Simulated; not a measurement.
# Ni2VAl, PBE: a self-consistent calculation at fixed positions

Program: an electronic-structure code (development build), plane waves with its own PAW datasets. The cell is a known structure type with other elements put in, at an estimated volume. It was generated, and needn't be a real material.

## Input

Lengths are in Å, energies in eV and positions fractional. Keys for the starting density, mixing and convergence are left out.

```yaml
crystal:
  lattice:
    - [0.0, 2.882958, 2.882958]
    - [2.882958, 0.0, 2.882958]
    - [2.882958, 2.882958, 0.0]
  atoms:
    - { symbol: Ni, position: [0.25, 0.25, 0.25] }
    - { symbol: Ni, position: [0.75, 0.75, 0.75] }
    - { symbol: V, position: [0.5, 0.5, 0.5] }
    - { symbol: Al, position: [0.0, 0.0, 0.0] }
kpoints:
  mp_grid: { grid: [5, 5, 5], shift: [0.0, 0.0, 0.0] }
magnetization:
  spin_polarized: false
scf:
  occupations: { method: cold, width: 0.0902 }
  lower_state_search: "off"
hamiltonian:
  pseudopotentials: { kind: paw }
  xc: pbe
basis:
  ecutwfc: 420
```

## Result

- Free energy: -15130.9319 eV per cell, -3782.7330 eV per atom (its zero depends on the PAW datasets)
- Energy extrapolated to zero smearing: -15130.9319 eV per cell
- Valence electrons: 52
- k-points at the start of the run: 10
- Spin: not polarised

Electrons near each atom are the smooth valence density's integral over a sphere (radii in Å: Ni 1.38, V 1.40, Al 1.40). The spheres may overlap, only waves up to 11 Å⁻¹ are summed, and the values aren't ionic charges.

| Atom | Electrons |
|---|---|
| Ni 1 | 17.96 |
| Ni 2 | 17.96 |
| V 3 | 12.36 |
| Al 4 | 2.54 |

Long-wave Fourier components of the smooth valence density, as its integral over the cell times exp(-iG·r), in electrons:

| h k l | d, Å | Re | Im |
|---|---|---|---|
| 0 0 1 | 3.329 | -8.15 | 0.00 |
| 0 1 0 | 3.329 | -8.15 | 0.00 |
| 1 0 0 | 3.329 | -8.15 | 0.00 |
| 1 1 1 | 3.329 | -8.15 | 0.00 |
| 0 1 1 | 2.883 | -18.2 | 0.00 |
| 1 0 1 | 2.883 | -18.2 | 0.00 |
| 1 1 0 | 2.883 | -18.2 | 0.00 |
| 0 1 -1 | 2.039 | 26.9 | 0.00 |
| 1 0 -1 | 2.039 | 26.9 | 0.00 |
| 1 1 2 | 2.039 | 26.9 | 0.00 |
| 1 2 1 | 2.039 | 26.9 | 0.00 |
| 1 -1 0 | 2.039 | 26.9 | 0.00 |
| 2 1 1 | 2.039 | 26.9 | 0.00 |
| 0 1 2 | 1.738 | -4.88 | 0.00 |

This state isn't known to be the ground state.
